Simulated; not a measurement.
# CuNiSb6Mg6, PBE: a self-consistent calculation at fixed positions

Program: an electronic-structure code (development build), plane waves with its own PAW datasets. The cell is a stack of two films. It was generated, and needn't be a real material.

## Input

Lengths are in Å, energies in eV and positions fractional. Keys for the starting density, mixing and convergence are left out.

```yaml
crystal:
  lattice:
    - [6.91841, 0.001443, 0.009081]
    - [-0.638695, -4.240227, 0.006043]
    - [0.015708, -0.019459, 11.986067]
  atoms:
    - { symbol: Cu, position: [0.613889, 0.578059, 0.044778] }
    - { symbol: Ni, position: [0.960013, 0.75195, 0.152471] }
    - { symbol: Sb, position: [0.69394, 0.103965, 0.175947] }
    - { symbol: Sb, position: [0.219477, 0.376414, 0.133199] }
    - { symbol: Mg, position: [0.802303, 0.873784, 0.44552] }
    - { symbol: Mg, position: [0.800014, 0.366451, 0.813363] }
    - { symbol: Sb, position: [0.03126, 0.370676, 0.570844] }
    - { symbol: Sb, position: [0.037354, 0.881209, 0.935206] }
    - { symbol: Sb, position: [0.566846, 0.365105, 0.325416] }
    - { symbol: Sb, position: [0.565547, 0.872176, 0.692737] }
    - { symbol: Mg, position: [0.443301, 0.381851, 0.569734] }
    - { symbol: Mg, position: [0.434215, 0.881678, 0.936467] }
    - { symbol: Mg, position: [0.16057, 0.378792, 0.323264] }
    - { symbol: Mg, position: [0.161505, 0.874737, 0.692264] }
kpoints:
  mp_grid: { grid: [3, 4, 2], shift: [0.5, 0.5, 0.5] }
magnetization:
  spin_polarized: false
scf:
  occupations: { method: fermi_dirac }
  lower_state_search: "off"
hamiltonian:
  pseudopotentials: { kind: paw }
  xc: pbe
basis:
  ecutwfc: 420
```

## Result

- Free energy: -62912.2688 eV per cell, -4493.7335 eV per atom (its zero depends on the PAW datasets)
- Energy extrapolated to zero smearing: -62912.1649 eV per cell
- Valence electrons: 187
- k-points at the start of the run: 12
- Spin: not polarised

Electrons near each atom are the smooth valence density's integral over a sphere (radii in Å: Cu 1.40, Ni 1.38, Sb 1.40, Mg 1.40). The spheres may overlap, only waves up to 11 Å⁻¹ are summed, and the values aren't ionic charges.

| Atom | Electrons |
|---|---|
| Cu 1 | 18.44 |
| Ni 2 | 17.46 |
| Sb 3 | 13.34 |
| Sb 4 | 13.14 |
| Mg 5 | 8.78 |
| Mg 6 | 8.78 |
| Sb 7 | 13.25 |
| Sb 8 | 13.11 |
| Sb 9 | 13.39 |
| Sb 10 | 13.27 |
| Mg 11 | 8.98 |
| Mg 12 | 8.94 |
| Mg 13 | 9.09 |
| Mg 14 | 8.99 |

Long-wave Fourier components of the smooth valence density, as its integral over the cell times exp(-iG·r), in electrons:

| h k l | d, Å | Re | Im |
|---|---|---|---|
| 0 0 1 | 11.986 | 19.8 | -16.6 |
| 1 0 0 | 6.841 | 1.04 | 15.4 |
| 0 0 2 | 5.993 | 0.59 | -34.3 |
| 1 0 1 | 5.949 | 8.56 | 4.08 |
| 1 0 -1 | 5.934 | -7.71 | 9.28 |
| 1 0 2 | 4.515 | -3.55 | -5.22 |
| 1 0 -2 | 4.501 | 2.65 | 3.28 |
| 0 1 0 | 4.240 | -12.4 | 7.73 |
| 0 1 1 | 4.001 | -10.0 | 44.4 |
| 0 0 3 | 3.995 | 2.50 | 0.02 |
| 0 1 -1 | 3.993 | 17.4 | 6.91 |
| 1 -1 0 | 3.872 | 15.6 | -3.59 |
| 1 -1 -1 | 3.686 | 6.41 | 3.56 |
| 1 -1 1 | 3.683 | 2.93 | -39.9 |

This state isn't known to be the ground state.
